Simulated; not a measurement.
# Sn4Cu4La2, r2SCAN: a self-consistent calculation at fixed positions

Program: an electronic-structure code (development build), plane waves with its own PAW datasets. The cell is disordered. It was generated, and needn't be a real material.

## Input

Lengths are in Å, energies in eV and positions fractional. Keys for the starting density, mixing and convergence are left out.

```yaml
crystal:
  lattice:
    - [6.356831, -0.597627, -1.006143]
    - [-0.84702, 6.681746, -1.062498]
    - [-0.512057, 0.167855, 5.214507]
  atoms:
    - { symbol: Sn, position: [0.616846, 0.437313, 0.513189] }
    - { symbol: Sn, position: [0.434694, 0.945809, 0.154372] }
    - { symbol: Cu, position: [0.844756, 0.172965, 0.33977] }
    - { symbol: Cu, position: [0.464832, 0.551361, 0.06013] }
    - { symbol: La, position: [0.645958, 0.055151, 0.748916] }
    - { symbol: La, position: [0.101572, 0.865188, 0.437087] }
    - { symbol: Sn, position: [0.905512, 0.742966, 0.844924] }
    - { symbol: Sn, position: [0.844386, 0.462057, 0.099946] }
    - { symbol: Cu, position: [0.148933, 0.471004, 0.628652] }
    - { symbol: Cu, position: [0.217655, 0.26108, 0.227391] }
kpoints:
  mp_grid: { grid: [3, 3, 4], shift: [0.5, 0.0, 0.0] }
magnetization:
  spin_polarized: false
scf:
  occupations: { method: cold, width: 0.0259 }
  lower_state_search: "off"
hamiltonian:
  pseudopotentials: { kind: paw }
  xc: r2scan
basis:
  ecutwfc: 500
```

## Result

- Free energy: -63204.8125 eV per cell, -6320.4812 eV per atom (its zero depends on the PAW datasets)
- Energy extrapolated to zero smearing: -63204.8129 eV per cell
- Valence electrons: 154
- k-points at the start of the run: 19
- Spin: not polarised

Electrons near each atom are the smooth valence density's integral over a sphere (radii in Å: Sn 1.40, Cu 1.40, La 1.40). The spheres may overlap, only waves up to 11 Å⁻¹ are summed, and the values aren't ionic charges.

| Atom | Electrons |
|---|---|
| Sn 1 | 12.48 |
| Sn 2 | 12.50 |
| Cu 3 | 18.79 |
| Cu 4 | 18.47 |
| La 5 | 8.43 |
| La 6 | 8.40 |
| Sn 7 | 12.70 |
| Sn 8 | 12.68 |
| Cu 9 | 18.35 |
| Cu 10 | 18.43 |

Long-wave Fourier components of the smooth valence density, as its integral over the cell times exp(-iG·r), in electrons:

| h k l | d, Å | Re | Im |
|---|---|---|---|
| 0 1 0 | 6.601 | -25.7 | -18.9 |
| 1 0 0 | 6.091 | 5.08 | 0.78 |
| 1 -1 0 | 5.084 | 1.09 | 12.5 |
| 0 0 1 | 4.999 | 1.19 | -26.5 |
| 1 0 -1 | 4.542 | -12.4 | -6.25 |
| 0 1 -1 | 4.352 | 22.6 | 28.3 |
| 1 1 0 | 4.045 | 1.02 | 0.97 |
| 1 -1 -1 | 3.770 | 3.86 | 1.32 |
| 1 1 -1 | 3.715 | 21.9 | -1.06 |
| 0 1 1 | 3.698 | -30.8 | 6.92 |
| 1 0 1 | 3.420 | -22.5 | 6.88 |
| 1 -1 1 | 3.390 | 17.7 | -12.8 |
| 0 2 0 | 3.301 | 17.7 | 2.59 |
| 1 -2 0 | 3.222 | -42.1 | -3.18 |

This state isn't known to be the ground state.
